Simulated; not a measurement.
# O6Cr2Sb2, PBE: a self-consistent calculation at fixed positions

Program: an electronic-structure code (development build), plane waves with its own PAW datasets. The cell is a known structure type with other elements put in, then strained and with its atoms displaced. It was generated, and needn't be a real material.

## Input

Lengths are in Å, energies in eV and positions fractional. Keys for the starting density, mixing and convergence are left out.

```yaml
crystal:
  lattice:
    - [1.580606, 2.872209, 0.019138]
    - [-1.647175, 2.910643, 0.015421]
    - [0.013517, 0.072571, 11.745566]
  atoms:
    - { symbol: O, position: [0.309757, 0.351552, 0.071322] }
    - { symbol: O, position: [0.732752, 0.602535, 0.584413] }
    - { symbol: O, position: [0.373896, 0.312125, 0.402513] }
    - { symbol: O, position: [0.689149, 0.703802, 0.908503] }
    - { symbol: O, position: [0.105202, 0.961526, 0.251094] }
    - { symbol: O, position: [0.991112, 0.033284, 0.747543] }
    - { symbol: Cr, position: [0.405258, 0.299577, 0.252915] }
    - { symbol: Cr, position: [0.655048, 0.625582, 0.765635] }
    - { symbol: Sb, position: [0.970345, 0.016864, 0.99434] }
    - { symbol: Sb, position: [0.971676, 0.036704, 0.474738] }
kpoints:
  mp_grid: { grid: [6, 6, 2], shift: [0.0, 0.0, 0.5] }
magnetization:
  spin_polarized: false
scf:
  occupations: { method: fermi_dirac }
  lower_state_search: "off"
hamiltonian:
  pseudopotentials: { kind: paw }
  xc: pbe
basis:
  ecutwfc: 420
```

## Result

- Free energy: -23121.8109 eV per cell, -2312.1811 eV per atom (its zero depends on the PAW datasets)
- Energy extrapolated to zero smearing: -23121.6997 eV per cell
- Valence electrons: 94
- k-points at the start of the run: 36
- Spin: not polarised

Electrons near each atom are the smooth valence density's integral over a sphere (radii in Å: O 0.95, Cr 1.40, Sb 1.40). The spheres may overlap, only waves up to 11 Å⁻¹ are summed, and the values aren't ionic charges.

| Atom | Electrons |
|---|---|
| O 1 | 5.81 |
| O 2 | 5.66 |
| O 3 | 5.98 |
| O 4 | 5.92 |
| O 5 | 5.76 |
| O 6 | 5.79 |
| Cr 7 | 14.72 |
| Cr 8 | 15.03 |
| Sb 9 | 13.56 |
| Sb 10 | 13.56 |

Long-wave Fourier components of the smooth valence density, as its integral over the cell times exp(-iG·r), in electrons:

| h k l | d, Å | Re | Im |
|---|---|---|---|
| 0 0 1 | 11.745 | 1.45 | -1.56 |
| 0 0 2 | 5.872 | -0.68 | 8.61 |
| 0 0 3 | 3.915 | 0.71 | -2.88 |
| 0 0 4 | 2.936 | 32.3 | 0.34 |
| 1 1 0 | 2.891 | 11.4 | -1.17 |
| 0 1 0 | 2.846 | 7.00 | -5.59 |
| 1 1 1 | 2.815 | 21.7 | 0.16 |
| 1 1 -1 | 2.799 | -25.0 | 1.92 |
| 1 0 0 | 2.790 | 4.97 | 4.01 |
| 0 1 1 | 2.769 | -19.8 | -1.79 |
| 0 1 -1 | 2.764 | 20.8 | 7.84 |
| 1 0 1 | 2.720 | -22.6 | 3.14 |
| 1 0 -1 | 2.710 | 22.1 | -3.99 |
| 1 1 2 | 2.606 | 7.19 | 4.80 |

This state isn't known to be the ground state.
